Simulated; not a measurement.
# AlP, a composed functional: a self-consistent calculation at fixed positions

Program: an electronic-structure code (development build), plane waves with its own PAW datasets. The cell is a known structure type with other elements put in, then strained and with its atoms displaced. It was generated, and needn't be a real material.

## Input

Lengths are in Å, energies in eV and positions fractional. Keys for the starting density, mixing and convergence are left out.

```yaml
crystal:
  lattice:
    - [0.00658, 2.722757, 2.735414]
    - [2.681378, 0.022241, 2.719753]
    - [2.669887, 2.695605, 0.033732]
  atoms:
    - { symbol: Al, position: [0.021982, 0.088937, 0.938031] }
    - { symbol: P, position: [0.226821, 0.24197, 0.291634] }
kpoints:
  mp_grid: { grid: [6, 6, 6], shift: [0.0, 0.5, 0.0] }
magnetization:
  spin_polarized: false
scf:
  occupations: { method: gaussian, width: 0.0881 }
  lower_state_search: "off"
hamiltonian:
  pseudopotentials: { kind: paw }
  xc: { exchange: { rpw86: 0.23, pbe: 0.77 }, correlation: pbesol }
basis:
  ecutwfc: 420
```

## Result

- Free energy: -1303.4403 eV per cell, -651.7202 eV per atom (its zero depends on the PAW datasets)
- Energy extrapolated to zero smearing: -1303.4403 eV per cell
- Valence electrons: 8
- k-points at the start of the run: 108
- Spin: not polarised

Electrons near each atom are the smooth valence density's integral over a sphere (radii in Å: Al 1.40, P 1.39). The spheres may overlap, only waves up to 11 Å⁻¹ are summed, and the values aren't ionic charges.

| Atom | Electrons |
|---|---|
| Al 1 | 2.56 |
| P 2 | 4.92 |

Long-wave Fourier components of the smooth valence density, as its integral over the cell times exp(-iG·r), in electrons:

| h k l | d, Å | Re | Im |
|---|---|---|---|
| 1 1 1 | 3.134 | 0.71 | 1.94 |
| 1 0 0 | 3.124 | 0.89 | -2.13 |
| 0 1 0 | 3.100 | 0.59 | -2.32 |
| 0 0 1 | 3.083 | -0.06 | -1.77 |
| 1 1 0 | 2.710 | -1.19 | -0.51 |
| 1 0 1 | 2.698 | -1.15 | 0.26 |
| 0 1 1 | 2.672 | -1.09 | 0.27 |
| 2 1 1 | 1.930 | 0.12 | 0.06 |
| 1 2 1 | 1.909 | 0.15 | 0.05 |
| 1 -1 0 | 1.900 | 0.17 | 0.01 |
| 1 1 2 | 1.897 | -0.14 | -0.06 |
| 1 0 -1 | 1.897 | -0.02 | 0.13 |
| 0 1 -1 | 1.895 | 0.06 | 0.14 |
| 2 2 1 | 1.643 | -0.09 | 0.20 |

This state isn't known to be the ground state.
